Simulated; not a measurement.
# FeP, r2SCAN +U: a self-consistent calculation at fixed positions

Program: an electronic-structure code (development build), plane waves with its own PAW datasets. The cell is a known structure type with other elements put in, at an estimated volume. It was generated, and needn't be a real material.

## Input

Lengths are in Å, energies in eV and positions fractional. Keys for the starting density, mixing and convergence are left out.

```yaml
crystal:
  lattice:
    - [0.0, 2.48933183, 2.48933183]
    - [2.48933183, 0.0, 2.48933183]
    - [2.48933183, 2.48933183, 0.0]
  atoms:
    - { symbol: Fe, position: [0.0, 0.0, 0.0], spin: 5.0 }
    - { symbol: P, position: [0.5, 0.5, 0.5] }
kpoints:
  mp_grid: { grid: [6, 6, 6], shift: [0.0, 0.0, 0.0] }
magnetization:
  spin_polarized: true
scf:
  occupations: { method: fermi_dirac }
hamiltonian:
  pseudopotentials: { kind: paw }
  xc: r2scan
  hubbard:
    projectors: all-electron-ortho-atomic
    sites: [{ species: Fe, l: d, u_eff: 5.73 }]
basis:
  ecutwfc: 500
```

## Result

- Free energy: -5242.7314 eV per cell, -2621.3657 eV per atom (its zero depends on the PAW datasets)
- Energy extrapolated to zero smearing: -5242.7202 eV per cell
- Valence electrons: 21
- k-points at the start of the run: 112 (the crystal's symmetry wasn't imposed)
- Spin: collinear
- Total spin moment of the cell: about 3.0 μB

Electrons near each atom are the smooth valence density's integral over a sphere (radii in Å: Fe 1.40, P 1.39). The spheres may overlap, only waves up to 11 Å⁻¹ are summed, and the values aren't ionic charges. The spin moments are the program's own, from other spheres that don't overlap.

| Atom | Electrons | Spin moment, μB |
|---|---|---|
| Fe 1 | 15.39 | 3.40 |
| P 2 | 4.68 | -0.34 |

Eigenvalues of the Hubbard occupation matrices (spin up; spin down):

- Fe 1 3d: 0.96 0.96 0.99 1.00 1.00; 0.04 0.04 0.16 0.21 0.98

Long-wave Fourier components of the smooth valence density, as its integral over the cell times exp(-iG·r), in electrons:

| h k l | d, Å | Re | Im |
|---|---|---|---|
| 0 0 1 | 2.874 | 9.45 | 0.00 |
| 0 1 0 | 2.874 | 9.45 | 0.00 |
| 1 0 0 | 2.874 | 9.37 | 0.00 |
| 1 1 1 | 2.874 | 9.37 | 0.00 |
| 0 1 1 | 2.489 | 11.0 | 0.00 |
| 1 0 1 | 2.489 | 11.1 | 0.00 |
| 1 1 0 | 2.489 | 11.1 | 0.00 |
| 1 1 2 | 1.760 | 7.36 | 0.00 |
| 1 2 1 | 1.760 | 7.36 | 0.00 |
| 1 -1 0 | 1.760 | 7.36 | 0.00 |
| 2 1 1 | 1.760 | 7.20 | 0.00 |
| 0 1 -1 | 1.760 | 7.57 | 0.00 |
| 1 0 -1 | 1.760 | 7.36 | 0.00 |
| 0 1 2 | 1.501 | 6.11 | 0.00 |

This state isn't known to be the ground state.
